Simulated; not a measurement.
# La4CuLiO8, r2SCAN: a self-consistent calculation at fixed positions

Program: an electronic-structure code (development build), plane waves with its own PAW datasets. The cell is a slab in vacuum. It was generated, and needn't be a real material.

## Input

Lengths are in Å, energies in eV and positions fractional. Keys for the starting density, mixing and convergence are left out.

```yaml
crystal:
  lattice:
    - [7.172888, 0.0, 0.0]
    - [-0.024778, 5.309828, 0.0]
    - [0.0, 0.0, 21.2179663]
  atoms:
    - { symbol: La, position: [0.644878, 0.003505, 0.4522419] }
    - { symbol: La, position: [0.122176, 0.996566, 0.51617007] }
    - { symbol: La, position: [0.510009, 0.506464, 0.56942155] }
    - { symbol: La, position: [0.257521, 0.501953, 0.4006039] }
    - { symbol: Cu, position: [0.743553, 0.014275, 0.5993961] }
    - { symbol: Li, position: [0.880886, 0.500528, 0.48449298] }
    - { symbol: O, position: [0.809062, 0.757187, 0.54754843] }
    - { symbol: O, position: [0.954976, 0.248942, 0.42417956] }
    - { symbol: O, position: [0.958631, 0.757485, 0.42309068] }
    - { symbol: O, position: [0.807928, 0.246982, 0.54602237] }
    - { symbol: O, position: [0.331352, 0.996117, 0.41030667] }
    - { symbol: O, position: [0.432399, 0.003423, 0.55744306] }
    - { symbol: O, position: [0.192746, 0.502067, 0.52752923] }
    - { symbol: O, position: [0.570687, 0.497631, 0.44260875] }
kpoints:
  mp_grid: { grid: [3, 4, 1], shift: [0.5, 0.5, 0.0] }
magnetization:
  spin_polarized: false
scf:
  occupations: { method: fermi_dirac }
  lower_state_search: "off"
hamiltonian:
  pseudopotentials: { kind: paw }
  xc: r2scan
efield:
  axis: 3
  dipole_correction: true
  amplitude: 0.254
basis:
  ecutwfc: 500
```

## Result

- Free energy: -36455.7460 eV per cell, -2603.9819 eV per atom (its zero depends on the PAW datasets)
- Energy extrapolated to zero smearing: -36455.6877 eV per cell
- Valence electrons: 114
- k-points at the start of the run: 6
- Spin: not polarised

Electrons near each atom are the smooth valence density's integral over a sphere (radii in Å: La 1.40, Cu 1.40, Li 1.40, O 0.95). The spheres may overlap, only waves up to 11 Å⁻¹ are summed, and the values aren't ionic charges.

| Atom | Electrons |
|---|---|
| La 1 | 8.11 |
| La 2 | 8.11 |
| La 3 | 8.12 |
| La 4 | 8.08 |
| Cu 5 | 19.30 |
| Li 6 | 3.81 |
| O 7 | 5.65 |
| O 8 | 5.50 |
| O 9 | 5.49 |
| O 10 | 5.69 |
| O 11 | 5.58 |
| O 12 | 5.60 |
| O 13 | 5.58 |
| O 14 | 5.59 |

Long-wave Fourier components of the smooth valence density, as the integral over the cell of the density times exp(-iG·r), in electrons:

| h k l | d, Å | Re | Im |
|---|---|---|---|
| 0 0 1 | 21.218 | -102 | 2.55 |
| 0 0 2 | 10.609 | 70.1 | -4.85 |
| 1 0 0 | 7.173 | -2.76 | 15.9 |
| 0 0 3 | 7.073 | -29.7 | 6.54 |
| 1 0 1 | 6.795 | -12.6 | -17.7 |
| 1 0 -1 | 6.795 | 16.4 | -9.92 |
| 1 0 2 | 5.942 | 22.8 | 14.5 |
| 1 0 -2 | 5.942 | -22.0 | 1.72 |
| 0 1 0 | 5.310 | 15.5 | -1.15 |
| 0 0 4 | 5.304 | -6.58 | -7.30 |
| 0 1 1 | 5.151 | -12.1 | 10.7 |
| 0 1 -1 | 5.151 | -13.8 | -8.85 |
| 1 0 3 | 5.036 | -23.6 | -7.09 |
| 1 0 -3 | 5.036 | 17.0 | 6.20 |

This state isn't known to be the ground state.
